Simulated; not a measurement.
# Tb2Ag2Si2, a composed functional: a self-consistent calculation at fixed positions

Program: an electronic-structure code (development build), plane waves with its own PAW datasets. The cell is a known structure type with other elements put in, at an estimated volume. It was generated, and needn't be a real material.

## Input

Lengths are in Å, energies in eV and positions fractional. Keys for the starting density, mixing and convergence are left out.

```yaml
crystal:
  lattice:
    - [4.270573, 0.0, 0.0]
    - [-2.135287, 3.698428, 0.0]
    - [0.0, 0.0, 7.934543]
  atoms:
    - { symbol: Tb, position: [0.0, 0.0, 0.0] }
    - { symbol: Tb, position: [0.0, 0.0, 0.5] }
    - { symbol: Ag, position: [0.3333, 0.6667, 0.25] }
    - { symbol: Ag, position: [0.6666, 0.3333, 0.75] }
    - { symbol: Si, position: [0.3333, 0.6667, 0.75] }
    - { symbol: Si, position: [0.6666, 0.3333, 0.25] }
kpoints:
  mp_grid: { grid: [3, 3, 1], shift: [0, 0, 0] }
magnetization:
  spin_polarized: false
scf:
  occupations: { method: fermi_dirac }
hamiltonian:
  pseudopotentials: { kind: paw }
  xc: { exchange: pbe, correlation: pbe, exx: { coeff: 0.308 } }
basis:
  ecutwfc: 420
```

## Result

The hybrid ran on the mesh above. Its free energy and density were then corrected to a 5×5×3 mesh, by adding the change that a PBE run showed between the two meshes.

- Free energy: -36337.2945 eV per cell, -6056.2157 eV per atom (its zero depends on the PAW datasets)
- Valence electrons: 84
- k-points at the start of the run: 4
- Spin: not polarised

Electrons near each atom are the smooth valence density's integral over a sphere (radii in Å: Tb 1.40, Ag 1.40, Si 1.40). The spheres may overlap, only waves up to 11 Å⁻¹ are summed, and the values aren't ionic charges.

| Atom | Electrons |
|---|---|
| Tb 1 | 16.57 |
| Tb 2 | 16.57 |
| Ag 3 | 18.42 |
| Ag 4 | 18.42 |
| Si 5 | 3.49 |
| Si 6 | 3.49 |

Long-wave Fourier components of the smooth valence density, as its integral over the cell times exp(-iG·r), in electrons:

| h k l | d, Å | Re | Im |
|---|---|---|---|
| 0 0 2 | 3.967 | -6.28 | 0.00 |
| 0 1 0 | 3.698 | 10.2 | 0.00 |
| 1 0 0 | 3.698 | 10.2 | -0.01 |
| 1 -1 0 | 3.698 | 10.2 | -0.01 |
| 0 1 1 | 3.352 | 21.0 | 0.00 |
| 0 1 -1 | 3.352 | -21.0 | 0.00 |
| 1 0 1 | 3.352 | -21.0 | -0.01 |
| 1 0 -1 | 3.352 | 21.0 | 0.01 |
| 1 -1 1 | 3.352 | 21.0 | 0.01 |
| 1 -1 -1 | 3.352 | -21.0 | -0.01 |
| 0 1 2 | 2.705 | 33.2 | 0.00 |
| 0 1 -2 | 2.705 | 33.2 | 0.00 |
| 1 0 2 | 2.705 | 33.3 | 0.00 |
| 1 0 -2 | 2.705 | 33.3 | 0.00 |

A later search on this cell and these settings reached a lower state, so the state above isn't the ground state.
